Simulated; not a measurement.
# FeAgK2F6, PBE +U: a self-consistent calculation at fixed positions

Program: an electronic-structure code (development build), plane waves with its own PAW datasets. The cell is a known structure type with other elements put in, at an estimated volume. It was generated, and needn't be a real material.

## Input

Lengths are in Å, energies in eV and positions fractional. Keys for the starting density, mixing and convergence are left out.

```yaml
crystal:
  lattice:
    - [0.0, 4.27132241, 4.27132241]
    - [4.27132241, 0.0, 4.27132241]
    - [4.27132241, 4.27132241, 0.0]
  atoms:
    - { symbol: Fe, position: [0.0, 0.0, 0.0], spin: 5.0 }
    - { symbol: Ag, position: [0.5, 0.5, 0.5] }
    - { symbol: K, position: [0.25, 0.25, 0.25] }
    - { symbol: K, position: [0.75, 0.75, 0.75] }
    - { symbol: F, position: [0.772749254, 0.227250746, 0.227250746] }
    - { symbol: F, position: [0.227250746, 0.772749254, 0.772749254] }
    - { symbol: F, position: [0.227250746, 0.772749254, 0.227250746] }
    - { symbol: F, position: [0.772749254, 0.227250746, 0.772749254] }
    - { symbol: F, position: [0.227250746, 0.227250746, 0.772749254] }
    - { symbol: F, position: [0.772749254, 0.772749254, 0.227250746] }
kpoints:
  mp_grid: { grid: [4, 4, 4], shift: [0.0, 0.0, 0.0] }
magnetization:
  spin_polarized: true
scf:
  occupations: { method: fermi_dirac, width: 0.0363 }
hamiltonian:
  pseudopotentials: { kind: paw }
  xc: pbe
  hubbard:
    projectors: all-electron-ortho-atomic
    sites: [{ species: Fe, l: d, u_eff: 3.28 }]
basis:
  ecutwfc: 420
```

## Result

- Free energy: -20001.2761 eV per cell, -2000.1276 eV per atom (its zero depends on the PAW datasets)
- Energy extrapolated to zero smearing: -20001.2761 eV per cell
- Valence electrons: 95
- k-points at the start of the run: 8
- Spin: collinear
- Total spin moment of the cell: about 5.0 μB

Electrons near each atom are the smooth valence density's integral over a sphere (radii in Å: Fe 1.40, Ag 1.40, K 1.40, F 0.96). The spheres may overlap, only waves up to 11 Å⁻¹ are summed, and the values aren't ionic charges. The spin moments are the program's own, from other spheres that don't overlap.

| Atom | Electrons | Spin moment, μB |
|---|---|---|
| Fe 1 | 15.99 | 3.94 |
| Ag 2 | 17.93 | 0.07 |
| K 3 | 7.80 | 0.00 |
| K 4 | 7.80 | 0.00 |
| F 5 | 6.71 | 0.09 |
| F 6 | 6.71 | 0.09 |
| F 7 | 6.71 | 0.09 |
| F 8 | 6.71 | 0.09 |
| F 9 | 6.71 | 0.09 |
| F 10 | 6.71 | 0.09 |

Eigenvalues of the Hubbard occupation matrices (spin up; spin down):

- Fe 1 3d: 0.99 0.99 1.00 1.00 1.00; 0.09 0.09 0.09 0.25 0.25

Long-wave Fourier components of the smooth valence density, as its integral over the cell times exp(-iG·r), in electrons:

| h k l | d, Å | Re | Im |
|---|---|---|---|
| 0 1 0 | 4.932 | 2.96 | 0.00 |
| 1 0 0 | 4.932 | 2.96 | 0.00 |
| 0 0 1 | 4.932 | 2.96 | 0.00 |
| 1 1 1 | 4.932 | 2.96 | 0.00 |
| 0 1 1 | 4.271 | 28.4 | 0.00 |
| 1 0 1 | 4.271 | 28.4 | 0.00 |
| 1 1 0 | 4.271 | 28.4 | 0.00 |
| 1 2 1 | 3.020 | 23.9 | 0.00 |
| 1 -1 0 | 3.020 | 23.9 | 0.00 |
| 2 1 1 | 3.020 | 23.9 | 0.00 |
| 0 1 -1 | 3.020 | 23.9 | 0.00 |
| 1 0 -1 | 3.020 | 23.9 | 0.00 |
| 1 1 2 | 3.020 | 23.9 | 0.00 |
| 0 2 1 | 2.576 | -2.45 | 0.00 |

This state isn't known to be the ground state.
